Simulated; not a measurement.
# LuBi2O4Br, a composed functional: a self-consistent calculation at fixed positions

Program: an electronic-structure code (development build), plane waves with its own PAW datasets. The cell matches entry 1526531 of the Crystallography Open Database, at 1.022 times its volume per atom.

## Input

Lengths are in Å, energies in eV and positions fractional. Keys for the starting density, mixing and convergence are left out.

```yaml
crystal:
  lattice:
    - [3.868422, 0.0, 0.0]
    - [0.0, 3.868422, 0.0]
    - [0.0, 0.0, 9.185589]
  atoms:
    - { symbol: Lu, position: [0.0, 0.0, 0.0] }
    - { symbol: Bi, position: [0.5, 0.5, 0.7293] }
    - { symbol: Bi, position: [0.5, 0.5, 0.2707] }
    - { symbol: O, position: [0.5, 0.0, 0.854] }
    - { symbol: O, position: [0.0, 0.5, 0.854] }
    - { symbol: O, position: [0.5, 0.0, 0.146] }
    - { symbol: O, position: [0.0, 0.5, 0.146] }
    - { symbol: Br, position: [0.0, 0.0, 0.5] }
kpoints:
  mp_grid: { grid: [5, 5, 2], shift: [0.5, 0.5, 0.5] }
magnetization:
  spin_polarized: false
scf:
  occupations: { method: fermi_dirac }
  lower_state_search: "off"
hamiltonian:
  pseudopotentials: { kind: paw }
  xc: { exchange: r2scan, correlation: pbesol }
basis:
  ecutwfc: 500
```

## Result

- Free energy: -44693.2346 eV per cell, -5586.6543 eV per atom (its zero depends on the PAW datasets)
- Energy extrapolated to zero smearing: -44693.2346 eV per cell
- Valence electrons: 86
- k-points at the start of the run: 6
- Spin: not polarised

Electrons near each atom are the smooth valence density's integral over a sphere (radii in Å: Lu 1.40, Bi 1.40, O 0.95, Br 1.40). The spheres may overlap, only waves up to 11 Å⁻¹ are summed, and the values aren't ionic charges.

| Atom | Electrons |
|---|---|
| Lu 1 | 22.88 |
| Bi 2 | 12.67 |
| Bi 3 | 12.67 |
| O 4 | 5.75 |
| O 5 | 5.75 |
| O 6 | 5.75 |
| O 7 | 5.75 |
| Br 8 | 6.14 |

Long-wave Fourier components of the smooth valence density, as its integral over the cell times exp(-iG·r), in electrons:

| h k l | d, Å | Re | Im |
|---|---|---|---|
| 0 0 1 | 9.186 | 28.0 | 0.00 |
| 0 0 2 | 4.593 | -1.06 | 0.00 |
| 0 1 0 | 3.868 | 4.23 | 0.00 |
| 1 0 0 | 3.868 | 4.23 | 0.00 |
| 0 1 1 | 3.565 | 17.5 | 0.00 |
| 0 1 -1 | 3.565 | 17.5 | 0.00 |
| 1 0 1 | 3.565 | 17.5 | 0.00 |
| 1 0 -1 | 3.565 | 17.5 | 0.00 |
| 0 0 3 | 3.062 | 3.46 | 0.00 |
| 0 1 2 | 2.959 | 34.8 | 0.00 |
| 0 1 -2 | 2.959 | 34.8 | 0.00 |
| 1 0 2 | 2.959 | 34.8 | 0.00 |
| 1 0 -2 | 2.959 | 34.8 | 0.00 |
| 1 1 0 | 2.735 | 15.7 | 0.00 |

This state isn't known to be the ground state.
